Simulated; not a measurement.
# Ni4As4Se4, a composed functional: a self-consistent calculation at fixed positions

Program: an electronic-structure code (development build), plane waves with its own PAW datasets. The cell matches entry 9012260 of the Crystallography Open Database, at 1.031 times its volume per atom.

## Input

Lengths are in Å, energies in eV and positions fractional. Keys for the starting density, mixing and convergence are left out.

```yaml
crystal:
  lattice:
    - [5.907042, 0.0, 0.0]
    - [0.0, 5.907042, 0.0]
    - [0.0, 0.0, 5.907042]
  atoms:
    - { symbol: Ni, position: [0.0001, 0.0001, 0.0001] }
    - { symbol: Ni, position: [0.4999, 0.9999, 0.5001] }
    - { symbol: Ni, position: [0.5001, 0.4999, 0.9999] }
    - { symbol: Ni, position: [0.9999, 0.5001, 0.4999] }
    - { symbol: As, position: [0.6208, 0.6208, 0.6208] }
    - { symbol: As, position: [0.8792, 0.3792, 0.1208] }
    - { symbol: As, position: [0.1208, 0.8792, 0.3792] }
    - { symbol: As, position: [0.3792, 0.1208, 0.8792] }
    - { symbol: Se, position: [0.3789, 0.3789, 0.3789] }
    - { symbol: Se, position: [0.1211, 0.6211, 0.8789] }
    - { symbol: Se, position: [0.8789, 0.1211, 0.6211] }
    - { symbol: Se, position: [0.6211, 0.8789, 0.1211] }
kpoints:
  mp_grid: { grid: [3, 3, 3], shift: [0.5, 0.5, 0.5] }
magnetization:
  spin_polarized: false
scf:
  occupations: { method: fermi_dirac }
  lower_state_search: "off"
hamiltonian:
  pseudopotentials: { kind: paw }
  xc: { exchange: slater, correlation: lda }
basis:
  ecutwfc: 420
```

## Result

- Free energy: -63725.1196 eV per cell, -5310.4266 eV per atom (its zero depends on the PAW datasets)
- Energy extrapolated to zero smearing: -63724.9822 eV per cell
- Valence electrons: 196
- k-points at the start of the run: 4
- Spin: not polarised

Electrons near each atom are the smooth valence density's integral over a sphere (radii in Å: Ni 1.38, As 1.40, Se 1.40). The spheres may overlap, only waves up to 11 Å⁻¹ are summed, and the values aren't ionic charges.

| Atom | Electrons |
|---|---|
| Ni 1 | 17.79 |
| Ni 2 | 17.79 |
| Ni 3 | 17.79 |
| Ni 4 | 17.79 |
| As 5 | 13.98 |
| As 6 | 13.98 |
| As 7 | 13.98 |
| As 8 | 13.98 |
| Se 9 | 15.04 |
| Se 10 | 15.04 |
| Se 11 | 15.04 |
| Se 12 | 15.04 |

Long-wave Fourier components of the smooth valence density, as its integral over the cell times exp(-iG·r), in electrons:

| h k l | d, Å | Re | Im |
|---|---|---|---|
| 0 1 1 | 4.177 | 0.00 | 1.79 |
| 0 1 -1 | 4.177 | 0.00 | 1.79 |
| 1 0 1 | 4.177 | 0.00 | 1.79 |
| 1 0 -1 | 4.177 | 0.00 | -1.79 |
| 1 1 0 | 4.177 | 0.00 | 1.79 |
| 1 -1 0 | 4.177 | 0.00 | 1.79 |
| 1 1 1 | 3.410 | 23.4 | 1.26 |
| 1 1 -1 | 3.410 | 23.4 | -1.26 |
| 1 -1 1 | 3.410 | 23.4 | -1.26 |
| 1 -1 -1 | 3.410 | 23.4 | 1.26 |
| 0 0 2 | 2.954 | 58.2 | 0.00 |
| 0 2 0 | 2.954 | 58.2 | 0.00 |
| 2 0 0 | 2.954 | 58.2 | 0.00 |
| 0 1 2 | 2.642 | 0.00 | -2.40 |

This state isn't known to be the ground state.
